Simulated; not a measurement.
# N2C2H4, r2SCAN: a self-consistent calculation at fixed positions

Program: an electronic-structure code (development build), plane waves with its own PAW datasets. The system is an isolated atom, molecule or cluster in a periodic box.

## Input

Lengths are in Å, energies in eV and positions fractional. Keys for the starting density, mixing and convergence are left out.

```yaml
crystal:
  lattice:
    - [10.735209, 0.0, 0.0]
    - [0.0, 11.326277, 0.0]
    - [0.0, 0.0, 10.389615]
  atoms:
    - { symbol: "N", position: [0.395533661, 0.425665538, 0.601693384] }
    - { symbol: "N", position: [0.518022066, 0.42106082, 0.588954183] }
    - { symbol: C, position: [0.568445213, 0.512428243, 0.508316553] }
    - { symbol: C, position: [0.609267339, 0.593110583, 0.439944578] }
    - { symbol: H, position: [0.363974498, 0.411873974, 0.507475155] }
    - { symbol: H, position: [0.369960979, 0.510088345, 0.623918464] }
    - { symbol: H, position: [0.548541009, 0.344980278, 0.549189077] }
    - { symbol: H, position: [0.636025502, 0.655019722, 0.376081536] }
kpoints:
  mp_grid: { grid: [1, 1, 1], shift: [0.0, 0.0, 0.0] }
magnetization:
  spin_polarized: false
scf:
  occupations: { method: gaussian, width: 0.0135 }
  lower_state_search: "off"
hamiltonian:
  pseudopotentials: { kind: paw }
  xc: r2scan
basis:
  ecutwfc: 500
```

## Result

- Free energy: -1332.9493 eV per cell, -166.6187 eV per atom (its zero depends on the PAW datasets)
- Energy extrapolated to zero smearing: -1332.9493 eV per cell
- Valence electrons: 22
- k-points at the start of the run: 1
- Spin: not polarised

Electrons near each atom are the smooth valence density's integral over a sphere (radii in Å: N 1.02, C 1.06, H 0.66). The spheres may overlap, only waves up to 11 Å⁻¹ are summed, and the values aren't ionic charges.

| Atom | Electrons |
|---|---|
| N 1 | 5.69 |
| N 2 | 5.74 |
| C 3 | 4.56 |
| C 4 | 4.50 |
| H 5 | 0.93 |
| H 6 | 0.96 |
| H 7 | 0.98 |
| H 8 | 0.94 |

Long-wave Fourier components of the smooth valence density, as its integral over the cell times exp(-iG·r), in electrons:

| h k l | d, Å | Re | Im |
|---|---|---|---|
| 0 1 0 | 11.326 | -18.6 | -2.51 |
| 1 0 0 | 10.735 | -17.9 | 1.26 |
| 0 0 1 | 10.390 | -18.5 | 4.70 |
| 1 1 0 | 7.792 | 12.0 | 1.71 |
| 1 -1 0 | 7.792 | 18.4 | -3.31 |
| 0 1 1 | 7.656 | 19.6 | -2.34 |
| 0 1 -1 | 7.656 | 11.6 | 6.16 |
| 1 0 1 | 7.466 | 18.1 | -5.67 |
| 1 0 -1 | 7.466 | 12.0 | 2.68 |
| 1 1 1 | 6.233 | -15.9 | 2.98 |
| 1 1 -1 | 6.233 | -4.41 | -4.71 |
| 1 -1 1 | 6.233 | -14.7 | 6.59 |
| 1 -1 -1 | 6.233 | -16.1 | -0.56 |
| 0 2 0 | 5.663 | 10.5 | 4.30 |

This state isn't known to be the ground state.
